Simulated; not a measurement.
# Cl6YCs2Na, r2SCAN: a self-consistent calculation at fixed positions

Program: an electronic-structure code (development build), plane waves with its own PAW datasets. The cell is a known structure type with other elements put in, at an estimated volume. It was generated, and needn't be a real material.

## Input

Lengths are in Å, energies in eV and positions fractional. Keys for the starting density, mixing and convergence are left out.

```yaml
crystal:
  lattice:
    - [0.0, 5.088179, 5.088179]
    - [5.088179, 0.0, 5.088179]
    - [5.088179, 5.088179, 0.0]
  atoms:
    - { symbol: Cl, position: [0.75, 0.25, 0.25] }
    - { symbol: Cl, position: [0.25, 0.75, 0.25] }
    - { symbol: Cl, position: [0.25, 0.75, 0.75] }
    - { symbol: Cl, position: [0.75, 0.25, 0.75] }
    - { symbol: Cl, position: [0.25, 0.25, 0.75] }
    - { symbol: Cl, position: [0.75, 0.75, 0.25] }
    - { symbol: "Y", position: [0.0, 0.0, 0.0] }
    - { symbol: Cs, position: [0.25, 0.25, 0.25] }
    - { symbol: Cs, position: [0.75, 0.75, 0.75] }
    - { symbol: Na, position: [0.5, 0.5, 0.5] }
kpoints:
  mp_grid: { grid: [3, 3, 3], shift: [0.0, 0.0, 0.0] }
magnetization:
  spin_polarized: false
scf:
  occupations: { method: fermi_dirac }
  lower_state_search: "off"
hamiltonian:
  pseudopotentials: { kind: paw }
  xc: r2scan
basis:
  ecutwfc: 500
```

## Result

- Free energy: -23245.3803 eV per cell, -2324.5380 eV per atom (its zero depends on the PAW datasets)
- Energy extrapolated to zero smearing: -23245.3803 eV per cell
- Valence electrons: 80
- k-points at the start of the run: 4
- Spin: not polarised

Electrons near each atom are the smooth valence density's integral over a sphere (radii in Å: Cl 1.28, Y 1.40, Cs 1.40, Na 1.40). The spheres may overlap, only waves up to 11 Å⁻¹ are summed, and the values aren't ionic charges.

| Atom | Electrons |
|---|---|
| Cl 1 | 6.31 |
| Cl 2 | 6.31 |
| Cl 3 | 6.31 |
| Cl 4 | 6.31 |
| Cl 5 | 6.31 |
| Cl 6 | 6.31 |
| Y 7 | 8.98 |
| Cs 8 | 6.69 |
| Cs 9 | 6.69 |
| Na 10 | 8.55 |

Long-wave Fourier components of the smooth valence density, as its integral over the cell times exp(-iG·r), in electrons:

| h k l | d, Å | Re | Im |
|---|---|---|---|
| 0 1 0 | 5.875 | 0.50 | 0.00 |
| 1 0 0 | 5.875 | 0.50 | 0.00 |
| 1 1 1 | 5.875 | 0.50 | 0.00 |
| 0 0 1 | 5.875 | 0.50 | 0.00 |
| 0 1 1 | 5.088 | 15.2 | 0.00 |
| 1 0 1 | 5.088 | 15.2 | 0.00 |
| 1 1 0 | 5.088 | 15.2 | 0.00 |
| 0 1 -1 | 3.598 | 12.6 | 0.00 |
| 1 0 -1 | 3.598 | 12.6 | 0.00 |
| 1 1 2 | 3.598 | 12.6 | 0.00 |
| 1 2 1 | 3.598 | 12.6 | 0.00 |
| 1 -1 0 | 3.598 | 12.6 | 0.00 |
| 2 1 1 | 3.598 | 12.6 | 0.00 |
| 0 2 1 | 3.068 | -1.38 | 0.00 |

This state isn't known to be the ground state.
